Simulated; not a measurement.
# Fe2Sb2, PBE +U: a self-consistent calculation at fixed positions

Program: an electronic-structure code (development build), plane waves with its own PAW datasets. The cell is a known structure type with other elements put in, at an estimated volume. It was generated, and needn't be a real material.

## Input

Lengths are in Å, energies in eV and positions fractional. Keys for the starting density, mixing and convergence are left out.

```yaml
crystal:
  lattice:
    - [5.47375004, 2.73687502, 2.73687502]
    - [2.73687502, 5.47375004, 2.73687502]
    - [2.73687502, 2.73687502, 5.47375004]
  atoms:
    - { symbol: Fe, position: [0.0, 0.0, 0.0], spin: 5.0 }
    - { symbol: Fe, position: [0.5, 0.5, 0.5], spin: 5.0 }
    - { symbol: Sb, position: [0.25, 0.25, 0.25] }
    - { symbol: Sb, position: [0.75, 0.75, 0.75] }
kpoints:
  mp_grid: { grid: [5, 5, 5], shift: [0.5, 0.5, 0.5] }
magnetization:
  spin_polarized: true
scf:
  occupations: { method: fermi_dirac, width: 0.0607 }
hamiltonian:
  pseudopotentials: { kind: paw }
  xc: pbe
  hubbard:
    projectors: all-electron-ortho-atomic
    sites: [{ species: Fe, l: d, u_eff: 2.93 }]
basis:
  ecutwfc: 420
```

## Result

- Free energy: -21925.3174 eV per cell, -5481.3293 eV per atom (its zero depends on the PAW datasets)
- Energy extrapolated to zero smearing: -21925.3076 eV per cell
- Valence electrons: 62
- k-points at the start of the run: 63 (the crystal's symmetry wasn't imposed)
- Spin: collinear
- Total spin moment of the cell: about 6.1 μB

Electrons near each atom are the smooth valence density's integral over a sphere (radii in Å: Fe 1.40, Sb 1.40). The spheres may overlap, only waves up to 11 Å⁻¹ are summed, and the values aren't ionic charges. The spin moments are the program's own, from other spheres that don't overlap.

| Atom | Electrons | Spin moment, μB |
|---|---|---|
| Fe 1 | 15.35 | 3.08 |
| Fe 2 | 15.35 | 3.08 |
| Sb 3 | 13.22 | -0.09 |
| Sb 4 | 13.22 | -0.09 |

Long-wave Fourier components of the smooth valence density, as its integral over the cell times exp(-iG·r), in electrons:

| h k l | d, Å | Re | Im |
|---|---|---|---|
| 0 1 0 | 3.301 | 0.05 | 0.00 |
| 1 0 0 | 3.301 | -0.05 | 0.00 |
| 0 1 1 | 3.160 | 4.88 | 0.00 |
| 1 0 1 | 3.160 | 4.88 | 0.00 |
| 1 1 0 | 3.160 | 4.89 | 0.00 |
| 2 2 2 | 3.160 | 4.91 | 0.00 |
| 1 2 1 | 2.737 | 37.9 | 0.00 |
| 1 1 2 | 2.737 | 37.7 | 0.00 |
| 2 1 1 | 2.737 | 37.9 | 0.00 |
| 2 3 2 | 2.107 | 0.15 | 0.00 |
| 3 2 2 | 2.107 | -0.15 | 0.00 |
| 0 1 -1 | 1.935 | 27.5 | 0.00 |
| 2 3 3 | 1.935 | 27.5 | 0.00 |
| 1 0 -1 | 1.935 | 27.5 | 0.00 |

This state isn't known to be the ground state.
